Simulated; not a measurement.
# LiK2, r2SCAN: a self-consistent calculation at fixed positions

Program: an electronic-structure code (development build), plane waves with its own PAW datasets. The cell is a known structure type with other elements put in, at an estimated volume. It was generated, and needn't be a real material.

## Input

Lengths are in Å, energies in eV and positions fractional. Keys for the starting density, mixing and convergence are left out.

```yaml
crystal:
  lattice:
    - [1.781352, 3.085402, 0.0]
    - [-3.562716, 0.0, 0.0]
    - [0.0, 0.0, 6.806298]
  atoms:
    - { symbol: Li, position: [0.0, 0.0, 0.0] }
    - { symbol: K, position: [0.3333, 0.6666, 0.3049] }
    - { symbol: K, position: [0.6667, 0.3334, 0.6951] }
kpoints:
  mp_grid: { grid: [6, 6, 3], shift: [0.0, 0.0, 0.0] }
magnetization:
  spin_polarized: false
scf:
  occupations: { method: tetrahedron }
  lower_state_search: "off"
hamiltonian:
  pseudopotentials: { kind: paw }
  xc: r2scan
basis:
  ecutwfc: 500
```

## Result

- Free energy: -3287.1360 eV per cell, -1095.7120 eV per atom (its zero depends on the PAW datasets)
- Valence electrons: 21
- k-points at the start of the run: 34
- Spin: not polarised

Electrons near each atom are the smooth valence density's integral over a sphere (radii in Å: Li 1.40, K 1.40). The spheres may overlap, only waves up to 11 Å⁻¹ are summed, and the values aren't ionic charges.

| Atom | Electrons |
|---|---|
| Li 1 | 2.60 |
| K 2 | 7.96 |
| K 3 | 7.96 |

Long-wave Fourier components of the smooth valence density, as its integral over the cell times exp(-iG·r), in electrons:

| h k l | d, Å | Re | Im |
|---|---|---|---|
| 0 0 1 | 6.806 | -2.51 | 0.00 |
| 0 0 2 | 3.403 | -6.43 | 0.00 |
| 0 1 0 | 3.085 | -3.34 | 0.00 |
| 1 0 0 | 3.085 | -3.33 | 0.00 |
| 1 -1 0 | 3.085 | -3.33 | 0.00 |
| 0 1 1 | 2.810 | 10.9 | 0.00 |
| 0 1 -1 | 2.810 | -4.40 | 0.00 |
| 1 0 1 | 2.810 | -4.40 | 0.00 |
| 1 0 -1 | 2.810 | 10.9 | 0.00 |
| 1 -1 1 | 2.810 | 10.9 | 0.00 |
| 1 -1 -1 | 2.810 | -4.40 | 0.00 |
| 0 1 2 | 2.286 | 0.29 | 0.00 |
| 0 1 -2 | 2.286 | 8.56 | 0.00 |
| 1 0 2 | 2.286 | 8.56 | 0.00 |

This state isn't known to be the ground state.
